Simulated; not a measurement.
# Zr4N4Si2, a composed functional: a self-consistent calculation at fixed positions

Program: an electronic-structure code (development build), plane waves with its own PAW datasets. The cell is a known structure type with other elements put in, at an estimated volume. It was generated, and needn't be a real material.

## Input

Lengths are in Å, energies in eV and positions fractional. Keys for the starting density, mixing and convergence are left out.

```yaml
crystal:
  lattice:
    - [3.533347, 0.0, 0.0]
    - [-1.766673, 3.05997, 0.0]
    - [0.0, 0.0, 12.542354]
  atoms:
    - { symbol: Zr, position: [0.3333, 0.6667, 0.8975] }
    - { symbol: Zr, position: [0.6666, 0.3333, 0.3975] }
    - { symbol: Zr, position: [0.3333, 0.6667, 0.6025] }
    - { symbol: Zr, position: [0.6667, 0.3334, 0.1025] }
    - { symbol: "N", position: [0.3333, 0.6667, 0.0809] }
    - { symbol: "N", position: [0.6666, 0.3333, 0.5809] }
    - { symbol: "N", position: [0.3333, 0.6667, 0.4191] }
    - { symbol: "N", position: [0.6667, 0.3334, 0.9191] }
    - { symbol: Si, position: [0.0, 0.0, 0.25] }
    - { symbol: Si, position: [0.0, 0.0, 0.75] }
kpoints:
  mp_grid: { grid: [6, 6, 2], shift: [0.0, 0.0, 0.0] }
magnetization:
  spin_polarized: false
scf:
  occupations: { method: fermi_dirac, width: 0.1397 }
  lower_state_search: "off"
hamiltonian:
  pseudopotentials: { kind: paw }
  xc: { exchange: r2scan, correlation: pbesol }
basis:
  ecutwfc: 500
```

## Result

- Free energy: -19644.1811 eV per cell, -1964.4181 eV per atom (its zero depends on the PAW datasets)
- Energy extrapolated to zero smearing: -19644.0108 eV per cell
- Valence electrons: 76
- k-points at the start of the run: 26
- Spin: not polarised

Electrons near each atom are the smooth valence density's integral over a sphere (radii in Å: Zr 1.40, N 1.02, Si 1.40). The spheres may overlap, only waves up to 11 Å⁻¹ are summed, and the values aren't ionic charges.

| Atom | Electrons |
|---|---|
| Zr 1 | 10.57 |
| Zr 2 | 10.57 |
| Zr 3 | 10.57 |
| Zr 4 | 10.57 |
| N 5 | 5.15 |
| N 6 | 5.15 |
| N 7 | 5.15 |
| N 8 | 5.15 |
| Si 9 | 3.46 |
| Si 10 | 3.46 |

Long-wave Fourier components of the smooth valence density, as its integral over the cell times exp(-iG·r), in electrons:

| h k l | d, Å | Re | Im |
|---|---|---|---|
| 0 0 2 | 6.271 | 14.6 | 0.00 |
| 0 0 4 | 3.136 | -25.0 | 0.00 |
| 0 1 0 | 3.060 | -17.1 | 0.00 |
| 1 0 0 | 3.060 | -17.1 | 0.00 |
| 1 -1 0 | 3.060 | -17.1 | -0.01 |
| 0 1 1 | 2.973 | -6.37 | 0.00 |
| 0 1 -1 | 2.973 | 6.36 | 0.00 |
| 1 0 1 | 2.973 | 6.37 | 0.00 |
| 1 0 -1 | 2.973 | -6.36 | 0.00 |
| 1 -1 1 | 2.973 | -6.37 | 0.00 |
| 1 -1 -1 | 2.973 | 6.37 | 0.00 |
| 0 1 2 | 2.750 | -8.21 | 0.00 |
| 0 1 -2 | 2.750 | -8.21 | 0.00 |
| 1 0 2 | 2.750 | -8.21 | 0.00 |

This state isn't known to be the ground state.
